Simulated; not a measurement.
# FeN, a composed functional: a self-consistent calculation at fixed positions

Program: an electronic-structure code (development build), plane waves with its own PAW datasets. The cell is a known structure type with other elements put in, at an estimated volume. It was generated, and needn't be a real material.

## Input

Lengths are in Å, energies in eV and positions fractional. Keys for the starting density, mixing and convergence are left out.

```yaml
crystal:
  lattice:
    - [0.0, 1.893084, 1.893084]
    - [1.893084, 0.0, 1.893084]
    - [1.893084, 1.893084, 0.0]
  atoms:
    - { symbol: Fe, position: [0.0, 0.0, 0.0], spin: 4.0 }
    - { symbol: "N", position: [0.5, 0.5, 0.5] }
kpoints:
  mp_grid: { grid: [5, 5, 5], shift: [0, 0, 0] }
magnetization:
  spin_polarized: true
scf:
  occupations: { method: fermi_dirac }
hamiltonian:
  pseudopotentials: { kind: paw }
  xc:
    exchange: pbe
    correlation: pbe
    exx: [{ coeff: 0.156, omega: 0.982 }, { coeff: 0.125 }]
basis:
  ecutwfc: 420
```

## Result

The hybrid ran on the mesh above. Its free energy and density were then corrected to a 8×8×8 mesh, by adding the change that a PBE run showed between the two meshes.

- Free energy: -4862.1180 eV per cell, -2431.0590 eV per atom (its zero depends on the PAW datasets)
- Valence electrons: 21
- Spin: collinear
- Total spin moment of the cell: about 1.3 μB

Electrons near each atom are the smooth valence density's integral over a sphere (radii in Å: Fe 1.40, N 1.02). The spheres may overlap, only waves up to 11 Å⁻¹ are summed, and the values aren't ionic charges. The spin moments are the program's own, from other spheres that don't overlap.

| Atom | Electrons | Spin moment, μB |
|---|---|---|
| Fe 1 | 17.84 | 1.03 |
| N 2 | 5.38 | 0.11 |

Long-wave Fourier components of the smooth valence density, as its integral over the cell times exp(-iG·r), in electrons:

| h k l | d, Å | Re | Im |
|---|---|---|---|
| 1 1 1 | 2.186 | 6.70 | 0.00 |
| 0 0 1 | 2.186 | 6.72 | 0.00 |
| 0 1 0 | 2.186 | 6.70 | 0.00 |
| 1 0 0 | 2.186 | 6.72 | 0.00 |
| 0 1 1 | 1.893 | 9.79 | 0.00 |
| 1 0 1 | 1.893 | 9.92 | 0.00 |
| 1 1 0 | 1.893 | 9.79 | 0.00 |
| 0 1 -1 | 1.339 | 5.65 | 0.00 |
| 1 0 -1 | 1.339 | 5.68 | 0.00 |
| 1 1 2 | 1.339 | 5.65 | 0.00 |
| 1 2 1 | 1.339 | 5.58 | 0.00 |
| 1 -1 0 | 1.339 | 5.65 | 0.00 |
| 2 1 1 | 1.339 | 5.65 | 0.00 |
| 0 2 1 | 1.142 | 3.10 | 0.00 |

This state isn't known to be the ground state.
